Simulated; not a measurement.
# La4Co6, revPBE: a self-consistent calculation at fixed positions

Program: an electronic-structure code (development build), plane waves with its own PAW datasets. The cell matches entry 1524411 of the Crystallography Open Database, at 1.002 times its volume per atom.

## Input

Lengths are in Å, energies in eV and positions fractional. Keys for the starting density, mixing and convergence are left out.

```yaml
crystal:
  lattice:
    - [4.855939, 0.0, 0.0]
    - [2.42797, -5.178134, 0.0]
    - [0.0, 0.0, -7.805725]
  atoms:
    - { symbol: La, position: [0.154, 0.692, 0.593] }
    - { symbol: La, position: [0.346, 0.308, 0.093] }
    - { symbol: La, position: [0.846, 0.308, 0.407] }
    - { symbol: La, position: [0.654, 0.692, 0.907] }
    - { symbol: Co, position: [0.662, 0.176, 0.75] }
    - { symbol: Co, position: [0.838, 0.824, 0.25] }
    - { symbol: Co, position: [0.338, 0.824, 0.25] }
    - { symbol: Co, position: [0.162, 0.176, 0.75] }
    - { symbol: Co, position: [0.0, 0.0, 0.0] }
    - { symbol: Co, position: [0.5, 0.0, 0.5] }
kpoints:
  mp_grid: { grid: [4, 4, 3], shift: [0.0, 0.5, 0.0] }
magnetization:
  spin_polarized: false
scf:
  occupations: { method: gaussian, width: 0.0189 }
  lower_state_search: "off"
hamiltonian:
  pseudopotentials: { kind: paw }
  xc: revpbe
basis:
  ecutwfc: 420
```

## Result

- Free energy: -55805.8101 eV per cell, -5580.5810 eV per atom (its zero depends on the PAW datasets)
- Energy extrapolated to zero smearing: -55805.8074 eV per cell
- Valence electrons: 146
- k-points at the start of the run: 12
- Spin: not polarised

Electrons near each atom are the smooth valence density's integral over a sphere (radii in Å: La 1.40, Co 1.39). The spheres may overlap, only waves up to 11 Å⁻¹ are summed, and the values aren't ionic charges.

| Atom | Electrons |
|---|---|
| La 1 | 8.36 |
| La 2 | 8.36 |
| La 3 | 8.36 |
| La 4 | 8.36 |
| Co 5 | 16.73 |
| Co 6 | 16.73 |
| Co 7 | 16.73 |
| Co 8 | 16.73 |
| Co 9 | 16.68 |
| Co 10 | 16.68 |

Long-wave Fourier components of the smooth valence density, as its integral over the cell times exp(-iG·r), in electrons:

| h k l | d, Å | Re | Im |
|---|---|---|---|
| 0 1 0 | 5.178 | 47.3 | 0.00 |
| 0 1 1 | 4.315 | 38.9 | 0.00 |
| 0 1 -1 | 4.315 | -38.9 | 0.00 |
| 0 0 2 | 3.903 | -19.1 | 0.00 |
| 1 0 1 | 3.831 | 17.3 | 0.00 |
| 1 0 -1 | 3.831 | 17.3 | 0.00 |
| 1 1 1 | 3.831 | 17.3 | 0.00 |
| 1 1 -1 | 3.831 | 17.3 | 0.00 |
| 0 1 2 | 3.117 | 0.38 | 0.00 |
| 0 1 -2 | 3.117 | 0.38 | 0.00 |
| 1 0 2 | 2.919 | -11.5 | 0.00 |
| 1 0 -2 | 2.919 | 11.5 | 0.00 |
| 1 1 2 | 2.919 | 11.5 | 0.00 |
| 1 1 -2 | 2.919 | -11.5 | 0.00 |

This state isn't known to be the ground state.
